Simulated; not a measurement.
# Ti3Si2O9, r2SCAN: a self-consistent calculation at fixed positions

Program: an electronic-structure code (development build), plane waves with its own PAW datasets. The cell is a known structure type with other elements put in, at an estimated volume. It was generated, and needn't be a real material.

## Input

Lengths are in Å, energies in eV and positions fractional. Keys for the starting density, mixing and convergence are left out.

```yaml
crystal:
  lattice:
    - [2.64883082, 4.58790646, 0.0]
    - [-2.64883082, 4.58790646, 0.0]
    - [0.0, 0.0, 7.27546928]
  atoms:
    - { symbol: Ti, position: [0.3327, 0.6673, 0.456] }
    - { symbol: Ti, position: [0.0, 0.3327, 0.456] }
    - { symbol: Ti, position: [0.6673, 0.0, 0.456] }
    - { symbol: Si, position: [0.33333, 0.33334, 0.077] }
    - { symbol: Si, position: [0.66667, 0.66666, 0.077] }
    - { symbol: O, position: [0.33333, 0.33334, 0.2918] }
    - { symbol: O, position: [0.66667, 0.66666, 0.2918] }
    - { symbol: O, position: [0.501, 0.499, 0.993] }
    - { symbol: O, position: [0.0, 0.501, 0.993] }
    - { symbol: O, position: [0.499, 0.0, 0.993] }
    - { symbol: O, position: [0.662, 0.338, 0.592] }
    - { symbol: O, position: [0.0, 0.662, 0.592] }
    - { symbol: O, position: [0.338, 0.0, 0.592] }
    - { symbol: O, position: [0.0, 0.0, 0.303] }
kpoints:
  mp_grid: { grid: [4, 4, 3], shift: [0.0, 0.0, 0.0] }
magnetization:
  spin_polarized: false
scf:
  occupations: { method: fermi_dirac, width: 0.0146 }
  lower_state_search: "off"
hamiltonian:
  pseudopotentials: { kind: paw }
  xc: r2scan
basis:
  ecutwfc: 500
```

## Result

- Free energy: -13926.1844 eV per cell, -994.7275 eV per atom (its zero depends on the PAW datasets)
- Energy extrapolated to zero smearing: -13926.1803 eV per cell
- Valence electrons: 98
- k-points at the start of the run: 9
- Spin: not polarised

Electrons near each atom are the smooth valence density's integral over a sphere (radii in Å: Ti 1.40, Si 1.40, O 0.95). The spheres may overlap, only waves up to 11 Å⁻¹ are summed, and the values aren't ionic charges.

| Atom | Electrons |
|---|---|
| Ti 1 | 11.34 |
| Ti 2 | 11.34 |
| Ti 3 | 11.34 |
| Si 4 | 7.23 |
| Si 5 | 7.23 |
| O 6 | 5.99 |
| O 7 | 5.99 |
| O 8 | 5.96 |
| O 9 | 5.96 |
| O 10 | 5.96 |
| O 11 | 5.70 |
| O 12 | 5.70 |
| O 13 | 5.70 |
| O 14 | 5.68 |

Long-wave Fourier components of the smooth valence density, as its integral over the cell times exp(-iG·r), in electrons:

| h k l | d, Å | Re | Im |
|---|---|---|---|
| 0 0 1 | 7.276 | -27.4 | -17.7 |
| 0 1 0 | 4.588 | -7.47 | 0.00 |
| 1 0 0 | 4.588 | -7.47 | 0.00 |
| 1 1 0 | 4.588 | -7.47 | 0.00 |
| 0 1 1 | 3.881 | -6.66 | 0.43 |
| 0 1 -1 | 3.881 | -6.66 | -0.43 |
| 1 0 1 | 3.881 | -6.66 | 0.43 |
| 1 0 -1 | 3.881 | -6.66 | -0.43 |
| 1 1 1 | 3.881 | -6.66 | 0.43 |
| 1 1 -1 | 3.881 | -6.66 | -0.43 |
| 0 0 2 | 3.638 | 30.8 | 6.33 |
| 0 1 2 | 2.850 | -4.44 | 1.07 |
| 0 1 -2 | 2.850 | -4.44 | -1.07 |
| 1 0 2 | 2.850 | -4.44 | 1.07 |

This state isn't known to be the ground state.
